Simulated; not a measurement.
# IrNiSb2Dy2, r2SCAN: a self-consistent calculation at fixed positions

Program: an electronic-structure code (development build), plane waves with its own PAW datasets. The cell is a crystal's, with a point defect. It was generated, and needn't be a real material.

## Input

Lengths are in Å, energies in eV and positions fractional. Keys for the starting density, mixing and convergence are left out.

```yaml
crystal:
  lattice:
    - [-2.984118, 6.130129, 2.922267]
    - [3.042821, -0.101437, 3.183844]
    - [2.975832, 3.078146, -0.034448]
  atoms:
    - { symbol: Ir, position: [0.109575, 0.370247, 0.246759] }
    - { symbol: Ni, position: [0.606864, 0.896779, 0.229564] }
    - { symbol: Sb, position: [0.015043, 0.997763, 0.020196] }
    - { symbol: Sb, position: [0.490232, 0.52812, 0.985394] }
    - { symbol: Dy, position: [0.237233, 0.76568, 0.487433] }
    - { symbol: Dy, position: [0.741557, 0.250371, 0.488115] }
kpoints:
  mp_grid: { grid: [3, 5, 5], shift: [0.5, 0.0, 0.0] }
magnetization:
  spin_polarized: false
scf:
  occupations: { method: gaussian, width: 0.0112 }
  lower_state_search: standard
hamiltonian:
  pseudopotentials: { kind: paw }
  xc: r2scan
basis:
  ecutwfc: 500
```

## Result

- Free energy: -52022.0523 eV per cell, -8670.3420 eV per atom (its zero depends on the PAW datasets)
- Energy extrapolated to zero smearing: -52022.0508 eV per cell
- Valence electrons: 105
- k-points at the start of the run: 38
- Spin: not polarised

Electrons near each atom are the smooth valence density's integral over a sphere (radii in Å: Ir 1.40, Ni 1.38, Sb 1.40, Dy 1.40). The spheres may overlap, only waves up to 11 Å⁻¹ are summed, and the values aren't ionic charges.

| Atom | Electrons |
|---|---|
| Ir 1 | 16.62 |
| Ni 2 | 17.95 |
| Sb 3 | 13.54 |
| Sb 4 | 13.43 |
| Dy 5 | 18.30 |
| Dy 6 | 18.17 |

Long-wave Fourier components of the smooth valence density, as its integral over the cell times exp(-iG·r), in electrons:

| h k l | d, Å | Re | Im |
|---|---|---|---|
| 1 0 0 | 6.930 | -1.04 | -1.21 |
| 0 1 0 | 3.850 | 5.22 | 2.18 |
| 1 0 1 | 3.754 | -0.34 | -0.57 |
| 1 -1 0 | 3.663 | -12.7 | 24.3 |
| 0 1 1 | 3.638 | 0.28 | -3.02 |
| 0 0 1 | 3.557 | -5.89 | -28.8 |
| 1 1 1 | 3.510 | -11.3 | 21.1 |
| 2 0 0 | 3.465 | -2.37 | -29.8 |
| 1 1 0 | 3.131 | 20.0 | -2.39 |
| 2 0 1 | 3.094 | 19.7 | -2.57 |
| 1 -1 -1 | 2.993 | 19.2 | 0.33 |
| 2 -1 0 | 2.848 | -1.55 | -8.98 |
| 2 1 1 | 2.790 | -2.28 | -5.82 |
| 1 0 -1 | 2.786 | -3.70 | -1.55 |

This state isn't known to be the ground state.
